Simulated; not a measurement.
# Hg2Li2F8, r2SCAN: a self-consistent calculation at fixed positions

Program: an electronic-structure code (development build), plane waves with its own PAW datasets. The cell is a known structure type with other elements put in, then strained and with its atoms displaced. It was generated, and needn't be a real material.

## Input

Lengths are in Å, energies in eV and positions fractional. Keys for the starting density, mixing and convergence are left out.

```yaml
crystal:
  lattice:
    - [0.034331, 5.11139, 0.130687]
    - [5.318906, 0.034331, 0.007078]
    - [2.669062, 2.433336, -5.585674]
  atoms:
    - { symbol: Hg, position: [0.996458, 0.998386, 0.001352] }
    - { symbol: Hg, position: [0.754685, 0.247936, 0.498159] }
    - { symbol: Li, position: [0.501842, 0.495544, 0.002897] }
    - { symbol: Li, position: [0.251033, 0.750631, 0.499349] }
    - { symbol: F, position: [0.32613, 0.392021, 0.660206] }
    - { symbol: F, position: [0.144558, 0.267721, 0.16251] }
    - { symbol: F, position: [0.007657, 0.948121, 0.66439] }
    - { symbol: F, position: [0.693128, 0.571881, 0.161009] }
    - { symbol: F, position: [0.423978, 0.852666, 0.838038] }
    - { symbol: F, position: [0.604122, 0.977423, 0.346037] }
    - { symbol: F, position: [0.729482, 0.300844, 0.840327] }
    - { symbol: F, position: [0.054723, 0.678763, 0.34322] }
kpoints:
  mp_grid: { grid: [4, 4, 3], shift: [0.5, 0.0, 0.5] }
magnetization:
  spin_polarized: false
scf:
  occupations: { method: fermi_dirac, width: 0.1267 }
  lower_state_search: "off"
hamiltonian:
  pseudopotentials: { kind: paw }
  xc: r2scan
basis:
  ecutwfc: 500
```

## Result

- Free energy: -34542.2354 eV per cell, -2878.5196 eV per atom (its zero depends on the PAW datasets)
- Energy extrapolated to zero smearing: -34541.9540 eV per cell
- Valence electrons: 102
- k-points at the start of the run: 24
- Spin: not polarised

Electrons near each atom are the smooth valence density's integral over a sphere (radii in Å: Hg 1.40, Li 1.40, F 0.96). The spheres may overlap, only waves up to 11 Å⁻¹ are summed, and the values aren't ionic charges.

| Atom | Electrons |
|---|---|
| Hg 1 | 18.19 |
| Hg 2 | 18.20 |
| Li 3 | 3.91 |
| Li 4 | 3.87 |
| F 5 | 6.63 |
| F 6 | 6.63 |
| F 7 | 6.64 |
| F 8 | 6.64 |
| F 9 | 6.63 |
| F 10 | 6.63 |
| F 11 | 6.64 |
| F 12 | 6.64 |

Long-wave Fourier components of the smooth valence density, as its integral over the cell times exp(-iG·r), in electrons:

| h k l | d, Å | Re | Im |
|---|---|---|---|
| 0 0 1 | 5.649 | -0.33 | -0.15 |
| 0 1 0 | 4.816 | 14.0 | -13.5 |
| 0 1 1 | 4.808 | 13.3 | 13.9 |
| 1 0 0 | 4.743 | 13.8 | 14.2 |
| 1 0 1 | 4.568 | 13.0 | -13.5 |
| 1 1 1 | 3.708 | -0.06 | 0.63 |
| 1 -1 0 | 3.660 | 0.44 | 1.06 |
| 1 1 0 | 3.155 | 27.6 | 0.46 |
| 1 -1 -1 | 3.121 | 27.3 | -0.72 |
| 1 0 -1 | 3.106 | 2.39 | -2.22 |
| 0 1 -1 | 3.077 | 2.13 | 2.07 |
| 0 1 2 | 3.070 | 2.37 | -2.03 |
| 1 1 2 | 3.047 | 26.1 | 0.75 |
| 1 -1 1 | 3.024 | 26.5 | -0.77 |

This state isn't known to be the ground state.
